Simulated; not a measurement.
# Mn2Ge2O6, PBE: a self-consistent calculation at fixed positions

Program: an electronic-structure code (development build), plane waves with its own PAW datasets. The cell is strained, with displaced atoms. It was generated, and needn't be a real material.

## Input

Lengths are in Å, energies in eV and positions fractional. Keys for the starting density, mixing and convergence are left out.

```yaml
crystal:
  lattice:
    - [4.978389, 0.034591, -0.043213]
    - [-2.459238, 4.359837, -0.001264]
    - [-2.520353, 1.416604, 4.806663]
  atoms:
    - { symbol: Mn, position: [0.394831, 0.656011, 0.072336], spin: 4.5 }
    - { symbol: Mn, position: [0.579441, 0.347996, 0.880762], spin: -4.5 }
    - { symbol: Ge, position: [0.13787, 0.850042, 0.465011] }
    - { symbol: Ge, position: [0.822172, 0.138867, 0.512843] }
    - { symbol: O, position: [0.558318, 0.777232, 0.751158] }
    - { symbol: O, position: [0.219564, 0.034638, 0.76746] }
    - { symbol: O, position: [0.963234, 0.44125, 0.74535] }
    - { symbol: O, position: [0.433784, 0.212555, 0.247026] }
    - { symbol: O, position: [0.766747, 0.933706, 0.297622] }
    - { symbol: O, position: [0.040762, 0.56481, 0.234848] }
kpoints:
  mp_grid: { grid: [4, 4, 4], shift: [0.0, 0.5, 0.5] }
magnetization:
  spin_polarized: true
  magnetic_field: -266.06
scf:
  occupations: { method: fermi_dirac }
hamiltonian:
  pseudopotentials: { kind: paw }
  xc: pbe
basis:
  ecutwfc: 420
```

## Result

- Free energy: -19790.5122 eV per cell, -1979.0512 eV per atom (its zero depends on the PAW datasets)
- Energy extrapolated to zero smearing: -19790.5051 eV per cell
- Valence electrons: 94
- k-points at the start of the run: 32
- Spin: collinear
- Total spin moment of the cell: about 0.0 μB

Electrons near each atom are the smooth valence density's integral over a sphere (radii in Å: Mn 1.40, Ge 1.40, O 0.95). The spheres may overlap, only waves up to 11 Å⁻¹ are summed, and the values aren't ionic charges. The spin moments are the program's own, from other spheres that don't overlap.

| Atom | Electrons | Spin moment, μB |
|---|---|---|
| Mn 1 | 14.56 | 3.75 |
| Mn 2 | 14.77 | -3.47 |
| Ge 3 | 13.70 | -0.01 |
| Ge 4 | 14.03 | 0.01 |
| O 5 | 5.75 | -0.02 |
| O 6 | 5.80 | -0.02 |
| O 7 | 5.67 | -0.02 |
| O 8 | 5.73 | 0.02 |
| O 9 | 5.89 | 0.01 |
| O 10 | 5.63 | 0.03 |

Long-wave Fourier components of the smooth valence density, as its integral over the cell times exp(-iG·r), in electrons:

| h k l | d, Å | Re | Im |
|---|---|---|---|
| 0 0 1 | 4.792 | -2.75 | 1.74 |
| 0 1 0 | 4.199 | 2.16 | 1.88 |
| 1 0 0 | 4.143 | -6.01 | -0.45 |
| 1 -1 -1 | 4.132 | -1.13 | -0.74 |
| 1 0 -1 | 3.757 | -20.7 | -2.50 |
| 0 1 1 | 3.721 | -14.3 | -1.49 |
| 1 -1 0 | 3.675 | -9.76 | -0.90 |
| 0 1 -1 | 2.792 | -29.8 | 2.88 |
| 1 -1 -2 | 2.771 | -23.6 | 2.37 |
| 1 0 1 | 2.744 | -27.9 | -8.28 |
| 1 1 0 | 2.532 | 22.0 | 3.68 |
| 1 -2 -1 | 2.502 | 25.6 | -1.15 |
| 2 -1 -1 | 2.489 | 22.2 | 2.15 |
| 1 0 -2 | 2.421 | 8.56 | 0.35 |

This state isn't known to be the ground state.
